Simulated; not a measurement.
# Rh8CoF2Li2, a composed functional +U: a self-consistent calculation at fixed positions

Program: an electronic-structure code (development build), plane waves with its own PAW datasets. The cell is a known structure type with other elements put in, at an estimated volume. It was generated, and needn't be a real material.

## Input

Lengths are in Å, energies in eV and positions fractional. Keys for the starting density, mixing and convergence are left out.

```yaml
crystal:
  lattice:
    - [5.330077, 0.0, 0.0]
    - [2.626042, 5.50988, 0.0]
    - [-0.162313, 2.406711, 5.896245]
  atoms:
    - { symbol: Rh, position: [0.033, 0.2413, 0.9237] }
    - { symbol: Rh, position: [0.967, 0.7587, 0.0763] }
    - { symbol: Co, position: [0.5, 0.0, 0.0] }
    - { symbol: F, position: [0.7374, 0.5335, 0.6644] }
    - { symbol: F, position: [0.2626, 0.4665, 0.3356] }
    - { symbol: Rh, position: [0.5492, 0.2783, 0.6668] }
    - { symbol: Rh, position: [0.4508, 0.7217, 0.3332] }
    - { symbol: Rh, position: [0.9554, 0.726, 0.5409] }
    - { symbol: Rh, position: [0.0446, 0.274, 0.4591] }
    - { symbol: Rh, position: [0.4868, 0.7506, 0.8065] }
    - { symbol: Rh, position: [0.5132, 0.2494, 0.1935] }
    - { symbol: Li, position: [0.977, 0.074, 0.257] }
    - { symbol: Li, position: [0.023, 0.926, 0.743] }
kpoints:
  mp_grid: { grid: [4, 4, 3], shift: [0.5, 0.5, 0.5] }
magnetization:
  spin_polarized: false
scf:
  occupations: { method: cold, width: 0.0129 }
  lower_state_search: "off"
hamiltonian:
  pseudopotentials: { kind: paw }
  xc: { exchange: r2scan, correlation: pbe }
  hubbard:
    projectors: all-electron-ortho-atomic
    sites: [{ species: Co, l: d, u: 5.33, j: 0.96 }]
basis:
  ecutwfc: 500
```

## Result

- Free energy: -58457.4869 eV per cell, -4496.7298 eV per atom (its zero depends on the PAW datasets)
- Energy extrapolated to zero smearing: -58457.4870 eV per cell
- Valence electrons: 173
- k-points at the start of the run: 24
- Spin: not polarised

Electrons near each atom are the smooth valence density's integral over a sphere (radii in Å: Rh 1.40, Co 1.39, F 0.96, Li 1.40). The spheres may overlap, only waves up to 11 Å⁻¹ are summed, and the values aren't ionic charges.

| Atom | Electrons |
|---|---|
| Rh 1 | 16.38 |
| Rh 2 | 16.38 |
| Co 3 | 17.71 |
| F 4 | 6.92 |
| F 5 | 6.92 |
| Rh 6 | 16.21 |
| Rh 7 | 16.21 |
| Rh 8 | 16.24 |
| Rh 9 | 16.24 |
| Rh 10 | 16.31 |
| Rh 11 | 16.31 |
| Li 12 | 4.41 |
| Li 13 | 4.41 |

Eigenvalues of the Hubbard occupation matrices (for one spin):

- Co 3 3d: 0.48 0.51 0.92 0.95 0.98

Long-wave Fourier components of the smooth valence density, as its integral over the cell times exp(-iG·r), in electrons:

| h k l | d, Å | Re | Im |
|---|---|---|---|
| 0 0 1 | 5.896 | 1.90 | 0.00 |
| 0 1 0 | 5.101 | -0.15 | 0.00 |
| 0 1 1 | 4.876 | 28.1 | 0.00 |
| 1 1 0 | 4.728 | -12.6 | 0.00 |
| 1 0 0 | 4.718 | -11.3 | 0.00 |
| 1 0 -1 | 4.097 | 1.28 | 0.00 |
| 1 1 1 | 4.000 | 6.71 | 0.00 |
| 1 1 -1 | 3.440 | -28.7 | 0.00 |
| 1 0 1 | 3.374 | -24.0 | 0.00 |
| 0 1 -1 | 3.291 | 25.8 | 0.00 |
| 0 1 2 | 3.112 | 11.6 | 0.00 |
| 1 -1 -1 | 2.995 | -16.1 | 0.00 |
| 1 2 1 | 2.962 | -16.1 | 0.00 |
| 0 0 2 | 2.948 | 7.77 | 0.00 |

This state isn't known to be the ground state.
